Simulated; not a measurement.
# C3NH7, a composed functional: a self-consistent calculation at fixed positions

Program: an electronic-structure code (development build), plane waves with its own PAW datasets. The system is an isolated atom, molecule or cluster in a periodic box.

## Input

Lengths are in Å, energies in eV and positions fractional. Keys for the starting density, mixing and convergence are left out.

```yaml
crystal:
  lattice:
    - [12.757585, 0.0, 0.0]
    - [0.0, 12.831594, 0.0]
    - [0.0, 0.0, 11.028691]
  atoms:
    - { symbol: C, position: [0.497175198, 0.514920356, 0.501863787] }
    - { symbol: C, position: [0.402824628, 0.584159989, 0.52891798] }
    - { symbol: C, position: [0.468245082, 0.400942301, 0.471766781] }
    - { symbol: "N", position: [0.590728539, 0.541636592, 0.511627628] }
    - { symbol: H, position: [0.365701487, 0.604616612, 0.445465684] }
    - { symbol: H, position: [0.43832041, 0.65226139, 0.56658192] }
    - { symbol: H, position: [0.349755915, 0.553838665, 0.595415207] }
    - { symbol: H, position: [0.393552649, 0.388749269, 0.44939356] }
    - { symbol: H, position: [0.518624178, 0.375893186, 0.404584793] }
    - { symbol: H, position: [0.486148831, 0.34773861, 0.560530103] }
    - { symbol: H, position: [0.650244085, 0.492462962, 0.491751873] }
kpoints:
  mp_grid: { grid: [1, 1, 1], shift: [0.0, 0.0, 0.0] }
magnetization:
  spin_polarized: false
scf:
  occupations: { method: fermi_dirac }
  lower_state_search: "off"
hamiltonian:
  pseudopotentials: { kind: paw }
  xc: { exchange: r2scan, correlation: pbe }
basis:
  ecutwfc: 500
```

## Result

- Free energy: -1252.9292 eV per cell, -113.9027 eV per atom (its zero depends on the PAW datasets)
- Energy extrapolated to zero smearing: -1252.9292 eV per cell
- Valence electrons: 24
- k-points at the start of the run: 1
- Spin: not polarised

Electrons near each atom are the smooth valence density's integral over a sphere (radii in Å: C 1.06, N 1.02, H 0.66). The spheres may overlap, only waves up to 11 Å⁻¹ are summed, and the values aren't ionic charges.

| Atom | Electrons |
|---|---|
| C 1 | 4.88 |
| C 2 | 4.73 |
| C 3 | 4.69 |
| N 4 | 5.50 |
| H 5 | 0.90 |
| H 6 | 0.91 |
| H 7 | 0.90 |
| H 8 | 1.01 |
| H 9 | 0.96 |
| H 10 | 0.74 |
| H 11 | 0.97 |

Long-wave Fourier components of the smooth valence density, as its integral over the cell times exp(-iG·r), in electrons:

| h k l | d, Å | Re | Im |
|---|---|---|---|
| 0 1 0 | 12.832 | -20.3 | 1.03 |
| 1 0 0 | 12.758 | -20.4 | -1.97 |
| 0 0 1 | 11.029 | -22.4 | 0.54 |
| 1 1 0 | 9.047 | 17.7 | 0.88 |
| 1 -1 0 | 9.047 | 16.7 | 1.35 |
| 0 1 1 | 8.364 | 17.6 | -1.52 |
| 0 1 -1 | 8.364 | 20.5 | -0.53 |
| 1 0 1 | 8.343 | 19.4 | 1.38 |
| 1 0 -1 | 8.343 | 18.8 | 1.95 |
| 1 1 1 | 6.995 | -15.6 | 0.05 |
| 1 1 -1 | 6.995 | -17.5 | -1.21 |
| 1 -1 1 | 6.995 | -17.2 | -1.29 |
| 1 -1 -1 | 6.995 | -14.2 | -1.06 |
| 0 2 0 | 6.416 | 11.6 | -2.44 |

This state isn't known to be the ground state.
